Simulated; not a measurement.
# K2Au4, PBE: a self-consistent calculation at fixed positions

Program: an electronic-structure code (development build), plane waves with its own PAW datasets. The cell is a known structure type with other elements put in, then strained and with its atoms displaced. It was generated, and needn't be a real material.

## Input

Lengths are in Å, energies in eV and positions fractional. Keys for the starting density, mixing and convergence are left out.

```yaml
crystal:
  lattice:
    - [-0.019618, 4.341082, 4.255277]
    - [4.257631, 0.040022, 4.195637]
    - [4.297004, 4.320815, 0.000649]
  atoms:
    - { symbol: K, position: [0.999586, 0.973254, 0.99157] }
    - { symbol: K, position: [0.260553, 0.241546, 0.240073] }
    - { symbol: Au, position: [0.624623, 0.65446, 0.631746] }
    - { symbol: Au, position: [0.15585, 0.590319, 0.633198] }
    - { symbol: Au, position: [0.633218, 0.637555, 0.103258] }
    - { symbol: Au, position: [0.628696, 0.15451, 0.58728] }
kpoints:
  mp_grid: { grid: [4, 4, 4], shift: [0.0, 0.0, 0.0] }
magnetization:
  spin_polarized: false
scf:
  occupations: { method: fermi_dirac }
  lower_state_search: "off"
hamiltonian:
  pseudopotentials: { kind: paw }
  xc: pbe
basis:
  ecutwfc: 420
```

## Result

- Free energy: -55674.3536 eV per cell, -9279.0589 eV per atom (its zero depends on the PAW datasets)
- Energy extrapolated to zero smearing: -55674.3138 eV per cell
- Valence electrons: 94
- k-points at the start of the run: 36
- Spin: not polarised

Electrons near each atom are the smooth valence density's integral over a sphere (radii in Å: K 1.40, Au 1.40). The spheres may overlap, only waves up to 11 Å⁻¹ are summed, and the values aren't ionic charges.

| Atom | Electrons |
|---|---|
| K 1 | 7.85 |
| K 2 | 7.85 |
| Au 3 | 17.71 |
| Au 4 | 17.71 |
| Au 5 | 17.70 |
| Au 6 | 17.71 |

Long-wave Fourier components of the smooth valence density, as its integral over the cell times exp(-iG·r), in electrons:

| h k l | d, Å | Re | Im |
|---|---|---|---|
| 1 0 0 | 4.974 | -17.4 | 14.3 |
| 1 1 1 | 4.943 | -13.6 | -16.7 |
| 0 0 1 | 4.942 | -14.8 | 15.5 |
| 0 1 0 | 4.881 | -16.3 | 14.7 |
| 1 0 1 | 4.311 | 4.94 | 0.24 |
| 0 1 1 | 4.287 | -2.64 | 1.19 |
| 1 1 0 | 4.224 | -2.01 | 1.21 |
| 1 1 2 | 3.047 | 10.0 | 5.58 |
| 2 1 1 | 3.039 | 10.6 | 5.78 |
| 1 -1 0 | 3.032 | 10.9 | 3.93 |
| 1 0 -1 | 3.030 | 9.96 | 0.47 |
| 0 1 -1 | 2.996 | 10.7 | 9.29 |
| 1 2 1 | 2.988 | 10.5 | 10.3 |
| 2 1 2 | 2.603 | 13.6 | -22.1 |

This state isn't known to be the ground state.
